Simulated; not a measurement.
# PbAsO4, r2SCAN: a self-consistent calculation at fixed positions

Program: an electronic-structure code (development build), plane waves with its own PAW datasets. The cell is a known structure type with other elements put in, at an estimated volume. It was generated, and needn't be a real material.

## Input

Lengths are in Å, energies in eV and positions fractional. Keys for the starting density, mixing and convergence are left out.

```yaml
crystal:
  lattice:
    - [-2.650361, 2.650361, 3.59151]
    - [2.650361, -2.650361, 3.59151]
    - [2.650361, 2.650361, -3.59151]
  atoms:
    - { symbol: Pb, position: [0.0, 0.0, 0.0] }
    - { symbol: As, position: [0.25, 0.75, 0.5] }
    - { symbol: O, position: [0.389, 0.35, 0.503] }
    - { symbol: O, position: [0.65, 0.153, 0.039] }
    - { symbol: O, position: [0.847, 0.886, 0.497] }
    - { symbol: O, position: [0.114, 0.611, 0.961] }
kpoints:
  mp_grid: { grid: [4, 4, 5], shift: [0.5, 0.5, 0.5] }
magnetization:
  spin_polarized: false
scf:
  occupations: { method: fermi_dirac }
  lower_state_search: "off"
hamiltonian:
  pseudopotentials: { kind: paw }
  xc: r2scan
basis:
  ecutwfc: 500
```

## Result

- Free energy: -19049.4912 eV per cell, -3174.9152 eV per atom (its zero depends on the PAW datasets)
- Energy extrapolated to zero smearing: -19049.4278 eV per cell
- Valence electrons: 53
- k-points at the start of the run: 40
- Spin: not polarised

Electrons near each atom are the smooth valence density's integral over a sphere (radii in Å: Pb 1.40, As 1.40, O 0.95). The spheres may overlap, only waves up to 11 Å⁻¹ are summed, and the values aren't ionic charges.

| Atom | Electrons |
|---|---|
| Pb 1 | 12.28 |
| As 2 | 13.48 |
| O 3 | 5.47 |
| O 4 | 5.47 |
| O 5 | 5.47 |
| O 6 | 5.47 |

Long-wave Fourier components of the smooth valence density, as its integral over the cell times exp(-iG·r), in electrons:

| h k l | d, Å | Re | Im |
|---|---|---|---|
| 0 1 0 | 4.265 | 9.48 | 9.88 |
| 0 1 -1 | 4.265 | 9.48 | -9.88 |
| 1 0 0 | 4.265 | 9.48 | -9.88 |
| 1 0 -1 | 4.265 | 9.48 | 9.88 |
| 0 0 1 | 3.748 | -2.40 | 0.00 |
| 1 -1 0 | 3.748 | -2.40 | 0.00 |
| 1 1 -1 | 3.591 | -0.43 | 0.00 |
| 1 -1 1 | 2.650 | -0.16 | 0.00 |
| 1 -1 -1 | 2.650 | -0.16 | 0.00 |
| 0 2 -1 | 2.593 | 15.4 | -15.5 |
| 1 1 0 | 2.593 | 15.4 | 15.5 |
| 1 1 -2 | 2.593 | 15.4 | 15.5 |
| 2 0 -1 | 2.593 | 15.4 | -15.5 |
| 0 1 1 | 2.251 | 3.10 | -9.12 |

This state isn't known to be the ground state.
